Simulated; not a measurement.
# Ni2Hg2, PBE: a self-consistent calculation at fixed positions

Program: an electronic-structure code (development build), plane waves with its own PAW datasets. The cell is a known structure type with other elements put in, at an estimated volume, with no exact symmetry. It was generated, and needn't be a real material.

## Input

Lengths are in Å, energies in eV and positions fractional. Keys for the starting density, mixing and convergence are left out.

```yaml
crystal:
  lattice:
    - [5.908114, -0.002863, 0.109136]
    - [-0.001431, 3.160693, 0.106437]
    - [0.057401, 0.111963, 3.018896]
  atoms:
    - { symbol: Ni, position: [0.246961, 0.508292, 0.51409], spin: 1.14, spin_axis: [0.0, 0.0, 1.0] }
    - { symbol: Ni, position: [0.769906, 0.5325, 0.529329], spin: 1.14, spin_axis: [0.86603, 0.0, 0.5] }
    - { symbol: Hg, position: [0.981997, 0.001897, 0.009321] }
    - { symbol: Hg, position: [0.472951, 0.026471, 0.04505] }
kpoints:
  mp_grid: { grid: [3, 6, 6], shift: [0.5, 0.0, 0.5] }
magnetization:
  noncollinear: true
  spin_orbit: false
scf:
  occupations: { method: cold, width: 0.1288 }
hamiltonian:
  pseudopotentials: { kind: paw }
  xc: pbe
basis:
  ecutwfc: 420
```

## Result

The moments were held by a constraint that the input above leaves out: spin_locking {"lock_directions": true}.

- Free energy: -39304.7133 eV per cell, -9826.1783 eV per atom (its zero depends on the PAW datasets)
- Energy extrapolated to zero smearing: -39304.7120 eV per cell
- Valence electrons: 76
- k-points at the start of the run: 54
- Spin: spinor wavefunctions, with every site's spin moment under 0.01 μB

Electrons near each atom are the smooth valence density's integral over a sphere (radii in Å: Ni 1.38, Hg 1.40). The spheres may overlap, only waves up to 11 Å⁻¹ are summed, and the values aren't ionic charges.

| Atom | Electrons |
|---|---|
| Ni 1 | 17.86 |
| Ni 2 | 17.83 |
| Hg 3 | 19.00 |
| Hg 4 | 18.86 |

Long-wave Fourier components of the smooth valence density, as its integral over the cell times exp(-iG·r), in electrons:

| h k l | d, Å | Re | Im |
|---|---|---|---|
| 1 0 0 | 5.905 | 2.53 | -1.11 |
| 0 1 0 | 3.155 | -1.83 | 1.26 |
| 0 0 1 | 3.012 | -2.54 | -0.52 |
| 2 0 0 | 2.953 | -3.05 | 9.75 |
| 1 -1 0 | 2.786 | 0.67 | -2.39 |
| 1 1 0 | 2.779 | -3.89 | 1.84 |
| 1 0 1 | 2.725 | -3.01 | 2.51 |
| 1 0 -1 | 2.643 | 0.34 | -3.02 |
| 0 1 1 | 2.260 | 39.6 | -10.6 |
| 2 -1 0 | 2.159 | 38.2 | 6.73 |
| 2 1 0 | 2.152 | 38.0 | -1.72 |
| 2 0 1 | 2.149 | 38.3 | -3.32 |
| 1 1 1 | 2.129 | 4.42 | 1.36 |
| 0 1 -1 | 2.105 | 38.5 | 1.54 |
